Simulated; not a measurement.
# CsP3Zn4, a composed functional: a self-consistent calculation at fixed positions

Program: an electronic-structure code (development build), plane waves with its own PAW datasets. The cell is a slab in vacuum. It was generated, and needn't be a real material.

## Input

Lengths are in Å, energies in eV and positions fractional. Keys for the starting density, mixing and convergence are left out.

```yaml
crystal:
  lattice:
    - [4.069636, 0.0, 0.0]
    - [-0.095302, 10.308944, 0.0]
    - [0.0, 0.0, 11.907283]
  atoms:
    - { symbol: Cs, position: [0.964016, 0.502943, 0.088196] }
    - { symbol: P, position: [0.484038, 0.264899, 0.256855] }
    - { symbol: P, position: [0.454291, 0.721772, 0.259559] }
    - { symbol: P, position: [0.00864, 0.995773, 0.07592] }
    - { symbol: Zn, position: [0.481294, 0.159335, 0.086162] }
    - { symbol: Zn, position: [0.984351, 0.15626, 0.254117] }
    - { symbol: Zn, position: [0.490411, 0.848214, 0.072613] }
    - { symbol: Zn, position: [0.985709, 0.855884, 0.261082] }
kpoints:
  mp_grid: { grid: [5, 2, 1], shift: [0.0, 0.5, 0.0] }
magnetization:
  spin_polarized: false
scf:
  occupations: { method: fermi_dirac, width: 0.0724 }
  lower_state_search: "off"
hamiltonian:
  pseudopotentials: { kind: paw }
  xc:
    exchange: { pbe: { weight: 1.0, kappa: 1.274, mu: 0.2614 } }
    correlation: lda
basis:
  ecutwfc: 420
```

## Result

- Free energy: -21633.2641 eV per cell, -2704.1580 eV per atom (its zero depends on the PAW datasets)
- Energy extrapolated to zero smearing: -21633.2603 eV per cell
- Valence electrons: 72
- k-points at the start of the run: 5
- Spin: not polarised

Electrons near each atom are the smooth valence density's integral over a sphere (radii in Å: Cs 1.40, P 1.39, Zn 1.40). The spheres may overlap, only waves up to 11 Å⁻¹ are summed, and the values aren't ionic charges.

| Atom | Electrons |
|---|---|
| Cs 1 | 6.70 |
| P 2 | 4.54 |
| P 3 | 4.35 |
| P 4 | 4.48 |
| Zn 5 | 11.18 |
| Zn 6 | 11.29 |
| Zn 7 | 11.09 |
| Zn 8 | 11.15 |

Long-wave Fourier components of the smooth valence density, as its integral over the cell times exp(-iG·r), in electrons:

| h k l | d, Å | Re | Im |
|---|---|---|---|
| 0 0 1 | 11.907 | 29.9 | -50.5 |
| 0 1 0 | 10.309 | 21.9 | -0.56 |
| 0 1 1 | 7.794 | 7.02 | -16.0 |
| 0 1 -1 | 7.794 | 9.52 | 15.8 |
| 0 0 2 | 5.954 | -12.5 | -24.2 |
| 0 1 2 | 5.156 | -6.90 | -4.50 |
| 0 1 -2 | 5.156 | -3.62 | 8.03 |
| 0 2 0 | 5.154 | -11.8 | 0.24 |
| 0 2 1 | 4.730 | 1.05 | 12.4 |
| 0 2 -1 | 4.730 | 2.31 | -11.9 |
| 1 0 0 | 4.069 | 1.64 | -0.15 |
| 0 0 3 | 3.969 | 4.87 | -1.81 |
| 0 2 2 | 3.897 | 9.89 | 0.22 |
| 0 2 -2 | 3.897 | 12.5 | 2.81 |

This state isn't known to be the ground state.
